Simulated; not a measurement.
# PdN2Cl2Br, r2SCAN with spin-orbit coupling: a self-consistent calculation at fixed positions

Program: an electronic-structure code (development build), plane waves with its own PAW datasets. The cell is a crystal's, with a point defect. It was generated, and needn't be a real material.

## Input

Lengths are in Å, energies in eV and positions fractional. Keys for the starting density, mixing and convergence are left out.

```yaml
crystal:
  lattice:
    - [4.445689, 4.492744, 0.103613]
    - [4.46017, -4.507031, -0.069733]
    - [-0.016403, -0.082802, -4.187809]
  atoms:
    - { symbol: Pd, position: [0.955635, 0.009513, 0.02825] }
    - { symbol: "N", position: [0.257305, 0.751907, 0.970322] }
    - { symbol: "N", position: [0.767346, 0.25577, 0.996326] }
    - { symbol: Cl, position: [0.222721, 0.245587, 0.485937] }
    - { symbol: Cl, position: [0.801149, 0.76431, 0.479498] }
    - { symbol: Br, position: [0.49768, 0.465704, 0.062454] }
kpoints:
  mp_grid: { grid: [3, 3, 4], shift: [0.5, 0.5, 0.5] }
magnetization:
  noncollinear: true
  spin_orbit: true
scf:
  occupations: { method: cold, width: 0.0444 }
hamiltonian:
  pseudopotentials: { kind: paw_fr }
  xc: r2scan
total_charge: -2
basis:
  ecutwfc: 500
```

## Result

- Free energy: -12690.0199 eV per cell, -2115.0033 eV per atom (its zero depends on the PAW datasets)
- Energy extrapolated to zero smearing: -12690.0191 eV per cell
- Valence electrons: 51
- k-points at the start of the run: 18
- Spin: spinor wavefunctions, with every site's spin moment under 0.01 μB

Electrons near each atom are the smooth valence density's integral over a sphere (radii in Å: Pd 1.40, N 1.02, Cl 1.28, Br 1.40). The spheres may overlap, only waves up to 11 Å⁻¹ are summed, and the values aren't ionic charges.

| Atom | Electrons |
|---|---|
| Pd 1 | 17.08 |
| N 2 | 4.28 |
| N 3 | 4.49 |
| Cl 4 | 6.22 |
| Cl 5 | 6.23 |
| Br 6 | 5.98 |

Long-wave Fourier components of the smooth valence density, as its integral over the cell times exp(-iG·r), in electrons:

| h k l | d, Å | Re | Im |
|---|---|---|---|
| 0 1 0 | 6.339 | 11.1 | -2.18 |
| 1 0 0 | 6.318 | 13.0 | 4.02 |
| 1 -1 0 | 4.497 | 20.0 | 3.93 |
| 1 1 0 | 4.453 | 17.0 | 4.33 |
| 0 0 1 | 4.185 | 15.9 | -4.34 |
| 1 0 -1 | 3.543 | 5.69 | 4.83 |
| 0 1 1 | 3.529 | 8.01 | -2.51 |
| 0 1 -1 | 3.458 | 9.65 | -0.44 |
| 1 0 1 | 3.437 | 8.38 | 2.55 |
| 0 2 0 | 3.170 | 0.35 | 0.63 |
| 2 0 0 | 3.159 | -0.11 | 8.52 |
| 1 -1 -1 | 3.125 | -0.61 | 8.68 |
| 1 1 -1 | 3.062 | 26.5 | 3.34 |
| 1 1 1 | 3.038 | 27.9 | 0.08 |

A later search on this cell and these settings reached a state 336 meV per atom lower, so the state above isn't the ground state.
